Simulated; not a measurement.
# Na4N4Li8O, r2SCAN: a self-consistent calculation at fixed positions

Program: an electronic-structure code (development build), plane waves with its own PAW datasets. The cell is a crystal's, with a point defect. It was generated, and needn't be a real material.

## Input

Lengths are in Å, energies in eV and positions fractional. Keys for the starting density, mixing and convergence are left out.

```yaml
crystal:
  lattice:
    - [4.667956, 2.672253, 0.02394]
    - [-1.551066, 2.663733, 0.005182]
    - [1.612103, 2.733206, 17.836004]
  atoms:
    - { symbol: Na, position: [0.307087, 0.64296, 0.742014] }
    - { symbol: Na, position: [0.746488, 0.162523, 0.752856] }
    - { symbol: Na, position: [0.230722, 0.92031, 0.247461] }
    - { symbol: Na, position: [0.69143, 0.430648, 0.254583] }
    - { symbol: "N", position: [0.035217, 0.969301, 0.994721] }
    - { symbol: "N", position: [0.491116, 0.448393, 0.989439] }
    - { symbol: "N", position: [0.267602, 0.265836, 0.502769] }
    - { symbol: "N", position: [0.741099, 0.728406, 0.506994] }
    - { symbol: Li, position: [0.15029, 0.503825, 0.080331] }
    - { symbol: Li, position: [0.591768, 0.955338, 0.073055] }
    - { symbol: Li, position: [0.026628, 0.739003, 0.587786] }
    - { symbol: Li, position: [0.575506, 0.224605, 0.569921] }
    - { symbol: Li, position: [0.499199, 0.787117, 0.420028] }
    - { symbol: Li, position: [0.955081, 0.244449, 0.422017] }
    - { symbol: Li, position: [0.373793, 0.037378, 0.917615] }
    - { symbol: Li, position: [0.888498, 0.550145, 0.917403] }
    - { symbol: O, position: [0.947593, 0.850012, 0.155049] }
kpoints:
  mp_grid: { grid: [4, 6, 1], shift: [0.0, 0.5, 0.5] }
magnetization:
  spin_polarized: false
scf:
  occupations: { method: fermi_dirac, width: 0.0135 }
  lower_state_search: "off"
hamiltonian:
  pseudopotentials: { kind: paw }
  xc: r2scan
total_charge: 1
basis:
  ecutwfc: 500
```

## Result

- Free energy: -9696.9138 eV per cell, -570.4067 eV per atom (its zero depends on the PAW datasets)
- Energy extrapolated to zero smearing: -9696.9100 eV per cell
- Valence electrons: 85
- k-points at the start of the run: 12
- Spin: not polarised

Electrons near each atom are the smooth valence density's integral over a sphere (radii in Å: Na 1.40, N 1.02, Li 1.40, O 0.95). The spheres may overlap, only waves up to 11 Å⁻¹ are summed, and the values aren't ionic charges.

| Atom | Electrons |
|---|---|
| Na 1 | 8.29 |
| Na 2 | 8.30 |
| Na 3 | 8.26 |
| Na 4 | 8.29 |
| N 5 | 4.30 |
| N 6 | 4.38 |
| N 7 | 4.31 |
| N 8 | 4.42 |
| Li 9 | 2.90 |
| Li 10 | 2.52 |
| Li 11 | 2.53 |
| Li 12 | 3.05 |
| Li 13 | 2.63 |
| Li 14 | 2.53 |
| Li 15 | 2.89 |
| Li 16 | 2.59 |
| O 17 | 5.44 |

Long-wave Fourier components of the smooth valence density, as its integral over the cell times exp(-iG·r), in electrons:

| h k l | d, Å | Re | Im |
|---|---|---|---|
| 0 0 1 | 17.821 | 2.95 | -4.00 |
| 0 0 2 | 8.910 | -4.65 | -5.27 |
| 0 0 3 | 5.940 | -4.87 | 1.08 |
| 1 0 1 | 5.325 | 3.91 | -7.10 |
| 1 0 0 | 5.311 | -0.46 | 1.25 |
| 1 0 2 | 4.916 | 1.13 | -6.76 |
| 1 0 -1 | 4.883 | 3.23 | 3.16 |
| 0 0 4 | 4.455 | 36.0 | 4.88 |
| 1 0 3 | 4.312 | -4.24 | -3.33 |
| 1 0 -2 | 4.275 | 1.09 | 3.82 |
| 1 0 4 | 3.714 | -7.18 | 1.94 |
| 1 0 -3 | 3.681 | -5.38 | -3.81 |
| 0 0 5 | 3.564 | -1.22 | 7.38 |
| 1 0 5 | 3.203 | -0.14 | 4.15 |

This state isn't known to be the ground state.
